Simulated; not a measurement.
# Tl3Pt3, PBE: a self-consistent calculation at fixed positions

Program: an electronic-structure code (development build), plane waves with its own PAW datasets. The cell is disordered. It was generated, and needn't be a real material.

## Input

Lengths are in Å, energies in eV and positions fractional. Keys for the starting density, mixing and convergence are left out.

```yaml
crystal:
  lattice:
    - [4.973003, 0.691864, 0.304664]
    - [0.044552, 4.591659, -0.388307]
    - [-0.724869, -0.845593, 6.264504]
  atoms:
    - { symbol: Tl, position: [0.030055, 0.367573, 0.455022] }
    - { symbol: Tl, position: [0.343838, 0.062341, 0.084444] }
    - { symbol: Tl, position: [0.781011, 0.059283, 0.793291] }
    - { symbol: Pt, position: [0.839, 0.835415, 0.248937] }
    - { symbol: Pt, position: [0.11951, 0.536472, 0.89241] }
    - { symbol: Pt, position: [0.380405, 0.818854, 0.477364] }
kpoints:
  mp_grid: { grid: [4, 4, 3], shift: [0.0, 0.5, 0.5] }
magnetization:
  spin_polarized: false
scf:
  occupations: { method: fermi_dirac }
  lower_state_search: "off"
hamiltonian:
  pseudopotentials: { kind: paw }
  xc: pbe
basis:
  ecutwfc: 420
```

## Result

- Free energy: -71899.8398 eV per cell, -11983.3066 eV per atom (its zero depends on the PAW datasets)
- Energy extrapolated to zero smearing: -71899.7874 eV per cell
- Valence electrons: 93
- k-points at the start of the run: 24
- Spin: not polarised

Electrons near each atom are the smooth valence density's integral over a sphere (radii in Å: Tl 1.40, Pt 1.40). The spheres may overlap, only waves up to 11 Å⁻¹ are summed, and the values aren't ionic charges.

| Atom | Electrons |
|---|---|
| Tl 1 | 11.38 |
| Tl 2 | 11.36 |
| Tl 3 | 11.26 |
| Pt 4 | 16.86 |
| Pt 5 | 16.89 |
| Pt 6 | 16.77 |

Long-wave Fourier components of the smooth valence density, as its integral over the cell times exp(-iG·r), in electrons:

| h k l | d, Å | Re | Im |
|---|---|---|---|
| 0 0 1 | 6.206 | -1.37 | -6.23 |
| 1 0 0 | 4.975 | 14.1 | -8.04 |
| 0 1 0 | 4.461 | 10.6 | 14.2 |
| 0 1 -1 | 4.045 | -11.8 | 3.30 |
| 1 0 -1 | 3.964 | 2.03 | -2.51 |
| 1 0 1 | 3.805 | 8.51 | 1.70 |
| 1 1 0 | 3.558 | -17.6 | 7.07 |
| 1 1 -1 | 3.388 | -0.54 | 12.0 |
| 0 1 1 | 3.309 | 8.58 | -15.6 |
| 1 -1 0 | 3.126 | -15.4 | 15.8 |
| 0 0 2 | 3.103 | 5.38 | 15.3 |
| 1 -1 1 | 2.937 | -6.50 | -23.7 |
| 1 1 1 | 2.854 | -12.2 | 26.7 |
| 0 1 -2 | 2.841 | -6.01 | 10.4 |

This state isn't known to be the ground state.
